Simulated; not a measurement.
# KCrS2, HSE06: a self-consistent calculation at fixed positions

Program: an electronic-structure code (development build), plane waves with its own PAW datasets. The cell is a known structure type with other elements put in, at an estimated volume. It was generated, and needn't be a real material.

## Input

Lengths are in Å, energies in eV and positions fractional. Keys for the starting density, mixing and convergence are left out.

```yaml
crystal:
  lattice:
    - [3.75211709, 0.0, 0.0]
    - [-1.87605904, 3.24943695, 0.0]
    - [-1.87605904, 1.08314565, 6.81080892]
  atoms:
    - { symbol: K, position: [0.5, 0.5, 0.5] }
    - { symbol: Cr, position: [0.0, 0.0, 0.0], spin: 3.0 }
    - { symbol: S, position: [0.2667, 0.7333, 0.8001] }
    - { symbol: S, position: [0.7333, 0.2667, 0.1999] }
kpoints:
  mp_grid: { grid: [2, 2, 1], shift: [0, 0, 0] }
magnetization:
  spin_polarized: true
scf:
  occupations: { method: fermi_dirac }
hamiltonian:
  pseudopotentials: { kind: paw }
  xc: hse06
basis:
  ecutwfc: 420
```

## Result

The hybrid ran on the mesh above. Its free energy and density were then corrected to a 6×6×3 mesh, by adding the change that a PBE run showed between the two meshes.

- Free energy: -6724.8706 eV per cell, -1681.2176 eV per atom (its zero depends on the PAW datasets)
- Valence electrons: 35
- k-points at the start of the run: 3
- Spin: collinear
- Total spin moment of the cell: about 3.0 μB

Electrons near each atom are the smooth valence density's integral over a sphere (radii in Å: K 1.40, Cr 1.40, S 1.32). The spheres may overlap, only waves up to 11 Å⁻¹ are summed, and the values aren't ionic charges. The spin moments are the program's own, from other spheres that don't overlap.

| Atom | Electrons | Spin moment, μB |
|---|---|---|
| K 1 | 7.92 | -0.01 |
| Cr 2 | 12.92 | 3.13 |
| S 3 | 5.36 | -0.19 |
| S 4 | 5.36 | -0.19 |

Long-wave Fourier components of the smooth valence density, as its integral over the cell times exp(-iG·r), in electrons:

| h k l | d, Å | Re | Im |
|---|---|---|---|
| 0 0 1 | 6.811 | 8.13 | 0.00 |
| 0 0 2 | 3.405 | 10.3 | 0.00 |
| 1 0 0 | 3.209 | 3.67 | 0.00 |
| 1 -1 -1 | 3.209 | 3.67 | 0.00 |
| 0 1 0 | 3.209 | 3.67 | 0.00 |
| 0 1 1 | 3.097 | 9.15 | 0.00 |
| 1 0 -1 | 3.097 | 9.15 | 0.00 |
| 1 -1 0 | 3.097 | 9.15 | 0.00 |
| 0 1 -1 | 2.742 | 17.4 | 0.00 |
| 1 0 1 | 2.742 | 17.4 | 0.00 |
| 1 -1 -2 | 2.742 | 17.4 | 0.00 |
| 0 1 2 | 2.543 | 2.15 | 0.00 |
| 1 0 -2 | 2.543 | 2.15 | 0.00 |
| 1 -1 1 | 2.543 | 2.15 | 0.00 |

This state isn't known to be the ground state. A hybrid can settle in a wrong state on a partly filled d or f shell, so these values are doubtful.
